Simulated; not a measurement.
# C4OS2SiH12, r2SCAN: a self-consistent calculation at fixed positions

Program: an electronic-structure code (development build), plane waves with its own PAW datasets. The system is an isolated atom, molecule or cluster in a periodic box.

## Input

Lengths are in Å, energies in eV and positions fractional. Keys for the starting density, mixing and convergence are left out.

```yaml
crystal:
  lattice:
    - [12.688421, 0.0, 0.0]
    - [0.0, 16.098814, 0.0]
    - [0.0, 0.0, 15.401522]
  atoms:
    - { symbol: C, position: [0.475293555, 0.64558788, 0.624751164] }
    - { symbol: C, position: [0.557314041, 0.594354372, 0.576312625] }
    - { symbol: O, position: [0.523912425, 0.582056755, 0.490585438] }
    - { symbol: S, position: [0.630980813, 0.571456562, 0.425174698] }
    - { symbol: C, position: [0.594591992, 0.477731203, 0.372929161] }
    - { symbol: S, position: [0.576992822, 0.496766826, 0.631421518] }
    - { symbol: Si, position: [0.427905497, 0.444629172, 0.606446384] }
    - { symbol: C, position: [0.441726718, 0.337602974, 0.561587319] }
    - { symbol: H, position: [0.397330627, 0.618545593, 0.612604253] }
    - { symbol: H, position: [0.487909297, 0.642677588, 0.695986474] }
    - { symbol: H, position: [0.478352503, 0.709154293, 0.601870452] }
    - { symbol: H, position: [0.630763399, 0.631277629, 0.579040424] }
    - { symbol: H, position: [0.50665851, 0.469623993, 0.375839959] }
    - { symbol: H, position: [0.613559726, 0.480298807, 0.304013526] }
    - { symbol: H, position: [0.629983972, 0.425127795, 0.402277923] }
    - { symbol: H, position: [0.369019187, 0.435559276, 0.684393795] }
    - { symbol: H, position: [0.371569247, 0.493357837, 0.549767157] }
    - { symbol: H, position: [0.524824585, 0.320569539, 0.564308917] }
    - { symbol: H, position: [0.391728987, 0.290845707, 0.597138772] }
    - { symbol: H, position: [0.421190905, 0.339022946, 0.493398327] }
kpoints:
  mp_grid: { grid: [1, 1, 1], shift: [0.0, 0.0, 0.0] }
magnetization:
  spin_polarized: false
scf:
  occupations: { method: fermi_dirac, width: 0.0245 }
  lower_state_search: "off"
hamiltonian:
  pseudopotentials: { kind: paw }
  xc: r2scan
basis:
  ecutwfc: 500
```

## Result

- Free energy: -4217.6036 eV per cell, -210.8802 eV per atom (its zero depends on the PAW datasets)
- Energy extrapolated to zero smearing: -4217.6036 eV per cell
- Valence electrons: 50
- k-points at the start of the run: 1
- Spin: not polarised

Electrons near each atom are the smooth valence density's integral over a sphere (radii in Å: C 1.06, O 0.95, S 1.32, Si 1.40, H 0.66). The spheres may overlap, only waves up to 11 Å⁻¹ are summed, and the values aren't ionic charges.

| Atom | Electrons |
|---|---|
| C 1 | 4.64 |
| C 2 | 4.74 |
| O 3 | 5.91 |
| S 4 | 5.87 |
| C 5 | 4.56 |
| S 6 | 5.68 |
| Si 7 | 4.41 |
| C 8 | 4.51 |
| H 9 | 0.87 |
| H 10 | 0.85 |
| H 11 | 0.89 |
| H 12 | 0.88 |
| H 13 | 0.83 |
| H 14 | 0.87 |
| H 15 | 0.92 |
| H 16 | 0.78 |
| H 17 | 0.81 |
| H 18 | 0.87 |
| H 19 | 0.82 |
| H 20 | 0.88 |

Long-wave Fourier components of the smooth valence density, as its integral over the cell times exp(-iG·r), in electrons:

| h k l | d, Å | Re | Im |
|---|---|---|---|
| 0 1 0 | 16.099 | -39.6 | 4.72 |
| 0 0 1 | 15.402 | -39.2 | 9.49 |
| 1 0 0 | 12.688 | -42.1 | 6.63 |
| 0 1 1 | 11.129 | 29.4 | -9.45 |
| 0 1 -1 | 11.129 | 32.1 | 2.06 |
| 1 1 0 | 9.965 | 28.5 | -11.6 |
| 1 -1 0 | 9.965 | 37.5 | -2.98 |
| 1 0 1 | 9.793 | 38.2 | -14.1 |
| 1 0 -1 | 9.793 | 28.0 | 3.90 |
| 1 1 1 | 8.367 | -24.0 | 13.7 |
| 1 1 -1 | 8.367 | -19.3 | 4.05 |
| 1 -1 1 | 8.367 | -35.5 | 8.66 |
| 1 -1 -1 | 8.367 | -24.1 | -3.93 |
| 0 2 0 | 8.049 | 17.7 | -8.54 |

This state isn't known to be the ground state.
